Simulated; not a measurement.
# Fe2Se2, r2SCAN +U: a self-consistent calculation at fixed positions

Program: an electronic-structure code (development build), plane waves with its own PAW datasets. The cell is a known structure type with other elements put in, at an estimated volume. It was generated, and needn't be a real material.

## Input

Lengths are in Å, energies in eV and positions fractional. Keys for the starting density, mixing and convergence are left out.

```yaml
crystal:
  lattice:
    - [0.0, 5.314838, 5.314838]
    - [2.657419, 0.0, 2.657419]
    - [2.657419, 2.657419, 0.0]
  atoms:
    - { symbol: Fe, position: [0.0, 0.0, 0.0], spin: 4.0 }
    - { symbol: Fe, position: [0.5, 0.0, 0.0], spin: -4.0 }
    - { symbol: Se, position: [0.25, 0.5, 0.5], spin: 0.0 }
    - { symbol: Se, position: [0.75, 0.5, 0.5], spin: 0.0 }
kpoints:
  mp_grid: { grid: [3, 6, 6], shift: [0.0, 0.0, 0.0] }
magnetization:
  spin_polarized: true
scf:
  occupations: { method: cold, width: 0.0834 }
hamiltonian:
  pseudopotentials: { kind: paw }
  xc: r2scan
  hubbard:
    projectors: all-electron-ortho-atomic
    sites: [{ species: Fe, l: d, u: 4.64, j: 0.84 }]
basis:
  ecutwfc: 500
```

## Result

- Free energy: -19927.3079 eV per cell, -4981.8270 eV per atom (its zero depends on the PAW datasets)
- Energy extrapolated to zero smearing: -19927.3079 eV per cell
- Valence electrons: 64
- k-points at the start of the run: 56 (the crystal's symmetry wasn't imposed)
- Spin: collinear
- Total spin moment of the cell: about 0.0 μB

Electrons near each atom are the smooth valence density's integral over a sphere (radii in Å: Fe 1.40, Se 1.40). The spheres may overlap, only waves up to 11 Å⁻¹ are summed, and the values aren't ionic charges. The spin moments are the program's own, from other spheres that don't overlap.

| Atom | Electrons | Spin moment, μB |
|---|---|---|
| Fe 1 | 15.04 | 3.54 |
| Fe 2 | 15.04 | -3.54 |
| Se 3 | 15.28 | 0.00 |
| Se 4 | 15.28 | 0.00 |

Long-wave Fourier components of the smooth valence density, as the integral over the cell of the density times exp(-iG·r), in electrons:

| h k l | d, Å | Re | Im |
|---|---|---|---|
| 1 1 0 | 3.205 | 0.06 | 0.00 |
| 1 1 1 | 3.205 | -0.06 | 0.00 |
| 0 0 1 | 3.068 | 0.67 | 0.00 |
| 0 1 0 | 3.068 | 0.67 | 0.00 |
| 2 0 0 | 3.068 | 0.67 | 0.00 |
| 2 1 1 | 3.068 | 0.67 | 0.00 |
| 0 1 1 | 2.657 | 41.2 | 0.00 |
| 2 0 1 | 2.657 | 40.9 | 0.00 |
| 2 1 0 | 2.657 | 41.2 | 0.00 |
| 1 -1 0 | 2.439 | -0.03 | 0.00 |
| 3 1 1 | 2.439 | 0.03 | 0.00 |
| 1 -1 -1 | 2.046 | -0.22 | 0.00 |
| 3 1 0 | 2.046 | 0.22 | 0.00 |
| 0 1 -1 | 1.879 | 30.4 | 0.00 |

This state isn't known to be the ground state.
